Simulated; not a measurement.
# Ti2Se2, LDA +U with spin-orbit coupling: a self-consistent calculation at fixed positions

Program: an electronic-structure code (development build), plane waves with its own PAW datasets. The cell matches entry 9008919 of the Crystallography Open Database, at 0.998 times its volume per atom.

## Input

Lengths are in Å, energies in eV and positions fractional. Keys for the starting density, mixing and convergence are left out.

```yaml
crystal:
  lattice:
    - [1.778146, 3.079835, 0.0]
    - [-1.778146, 3.079835, 0.0]
    - [0.0, 0.0, 6.215268]
  atoms:
    - { symbol: Ti, position: [0.0, 0.0, 0.0], spin: 1, spin_axis: [1.0, 0.0, 0.0] }
    - { symbol: Ti, position: [0.0, 0.0, 0.5], spin: 1, spin_axis: [-0.5, 0.86602, 0.0] }
    - { symbol: Se, position: [0.33333, 0.33334, 0.25] }
    - { symbol: Se, position: [0.66666, 0.66667, 0.75] }
kpoints:
  mp_grid: { grid: [6, 6, 3], shift: [0.0, 0.0, 0.0] }
magnetization:
  noncollinear: true
  spin_orbit: true
scf:
  occupations: { method: cold, width: 0.07 }
hamiltonian:
  pseudopotentials: { kind: paw_fr }
  xc: lda
  hubbard:
    projectors: all-electron-ortho-atomic
    sites: [{ species: Ti, l: d, u_eff: 5.92 }]
basis:
  ecutwfc: 420
```

## Result

- Free energy: -15663.8188 eV per cell, -3915.9547 eV per atom (its zero depends on the PAW datasets)
- Energy extrapolated to zero smearing: -15663.8188 eV per cell
- Valence electrons: 56
- k-points at the start of the run: 56
- Spin: spinor wavefunctions
- Total spin moment of the cell: about (0.1, 0.0, 0.0) μB

Electrons near each atom are the smooth valence density's integral over a sphere (radii in Å: Ti 1.40, Se 1.40). The spheres may overlap, only waves up to 11 Å⁻¹ are summed, and the values aren't ionic charges. The spin moments are the program's own, under a smooth weight round each atom that overlaps its neighbours', so an atom can show some of a neighbour's spin and they needn't add up to the total.

| Atom | Electrons | Spin moment (x, y, z), μB |
|---|---|---|
| Ti 1 | 11.08 | 0.07, -0.03, 1.42 |
| Ti 2 | 11.08 | -0.02, 0.06, -1.42 |
| Se 3 | 15.51 | 0.00, 0.00, 0.00 |
| Se 4 | 15.51 | 0.00, 0.00, 0.00 |

Eigenvalues of the Hubbard occupation matrices (spin and orbital together):

- Ti 1 3d: 0.04 0.04 0.06 0.07 0.15 0.15 0.18 0.18 0.95 0.97
- Ti 2 3d: 0.04 0.04 0.06 0.07 0.15 0.15 0.18 0.18 0.95 0.97

Long-wave Fourier components of the smooth valence density, as its integral over the cell times exp(-iG·r), in electrons:

| h k l | d, Å | Re | Im |
|---|---|---|---|
| 0 0 2 | 3.108 | -7.48 | 0.00 |
| 0 1 0 | 3.080 | 3.85 | 0.00 |
| 1 0 0 | 3.080 | 3.93 | 0.00 |
| 1 1 0 | 3.080 | 3.85 | 0.00 |
| 0 1 1 | 2.760 | -18.0 | 0.00 |
| 0 1 -1 | 2.760 | 18.0 | 0.00 |
| 1 0 1 | 2.760 | -17.9 | 0.00 |
| 1 0 -1 | 2.760 | 17.9 | 0.00 |
| 1 1 1 | 2.760 | 18.0 | 0.00 |
| 1 1 -1 | 2.760 | -18.0 | 0.00 |
| 0 1 2 | 2.188 | 19.3 | 0.00 |
| 0 1 -2 | 2.188 | 19.3 | 0.00 |
| 1 0 2 | 2.188 | 19.4 | 0.00 |
| 1 0 -2 | 2.188 | 19.4 | 0.00 |

This state isn't known to be the ground state.
